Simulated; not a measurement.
# Sn4Cu4Li3, r2SCAN: a self-consistent calculation at fixed positions

Program: an electronic-structure code (development build), plane waves with its own PAW datasets. The cell is a known structure type with other elements put in, at an estimated volume. It was generated, and needn't be a real material.

## Input

Lengths are in Å, energies in eV and positions fractional. Keys for the starting density, mixing and convergence are left out.

```yaml
crystal:
  lattice:
    - [0.0, 0.0, 4.086392]
    - [0.0, -6.491271, 0.0]
    - [6.786779, 3.245635, -2.043196]
  atoms:
    - { symbol: Sn, position: [0.5, 0.804, 0.0] }
    - { symbol: Sn, position: [0.5, 0.196, 0.0] }
    - { symbol: Cu, position: [0.3316, 0.1416, 0.6632] }
    - { symbol: Cu, position: [0.6684, 0.8584, 0.3368] }
    - { symbol: Cu, position: [0.3316, 0.5216, 0.6632] }
    - { symbol: Cu, position: [0.6684, 0.4784, 0.3368] }
    - { symbol: Li, position: [0.1293, 0.1293, 0.2586] }
    - { symbol: Li, position: [0.8707, 0.8707, 0.7414] }
    - { symbol: Li, position: [0.0, 0.5, 0.0] }
    - { symbol: Sn, position: [0.211, 0.711, 0.422] }
    - { symbol: Sn, position: [0.789, 0.289, 0.578] }
kpoints:
  mp_grid: { grid: [5, 3, 3], shift: [0.5, 0.0, 0.0] }
magnetization:
  spin_polarized: false
scf:
  occupations: { method: fermi_dirac, width: 0.0166 }
  lower_state_search: "off"
hamiltonian:
  pseudopotentials: { kind: paw }
  xc: r2scan
basis:
  ecutwfc: 500
```

## Result

- Free energy: -51294.0367 eV per cell, -4663.0942 eV per atom (its zero depends on the PAW datasets)
- Energy extrapolated to zero smearing: -51294.0330 eV per cell
- Valence electrons: 141
- k-points at the start of the run: 16
- Spin: not polarised

Electrons near each atom are the smooth valence density's integral over a sphere (radii in Å: Sn 1.40, Cu 1.40, Li 1.40). The spheres may overlap, only waves up to 11 Å⁻¹ are summed, and the values aren't ionic charges.

| Atom | Electrons |
|---|---|
| Sn 1 | 12.54 |
| Sn 2 | 12.54 |
| Cu 3 | 18.94 |
| Cu 4 | 18.94 |
| Cu 5 | 18.94 |
| Cu 6 | 18.94 |
| Li 7 | 2.68 |
| Li 8 | 2.68 |
| Li 9 | 2.72 |
| Sn 10 | 12.63 |
| Sn 11 | 12.63 |

Long-wave Fourier components of the smooth valence density, as its integral over the cell times exp(-iG·r), in electrons:

| h k l | d, Å | Re | Im |
|---|---|---|---|
| 0 0 1 | 6.787 | -31.9 | 0.00 |
| 0 1 0 | 5.856 | -9.61 | 0.00 |
| 0 1 -1 | 5.856 | -9.61 | 0.00 |
| 1 0 0 | 3.913 | -41.7 | 0.00 |
| 1 0 -1 | 3.913 | -41.7 | 0.00 |
| 0 1 1 | 3.712 | 37.4 | 0.00 |
| 0 1 -2 | 3.712 | 37.4 | 0.00 |
| 1 1 -1 | 3.458 | 0.42 | 0.00 |
| 1 -1 0 | 3.458 | 0.42 | 0.00 |
| 0 0 2 | 3.393 | -2.34 | 0.00 |
| 0 2 -1 | 3.246 | -34.4 | 0.00 |
| 1 1 0 | 3.081 | -4.19 | 0.00 |
| 1 1 -2 | 3.081 | -4.17 | 0.00 |
| 1 -1 1 | 3.081 | -4.19 | 0.00 |

This state isn't known to be the ground state.
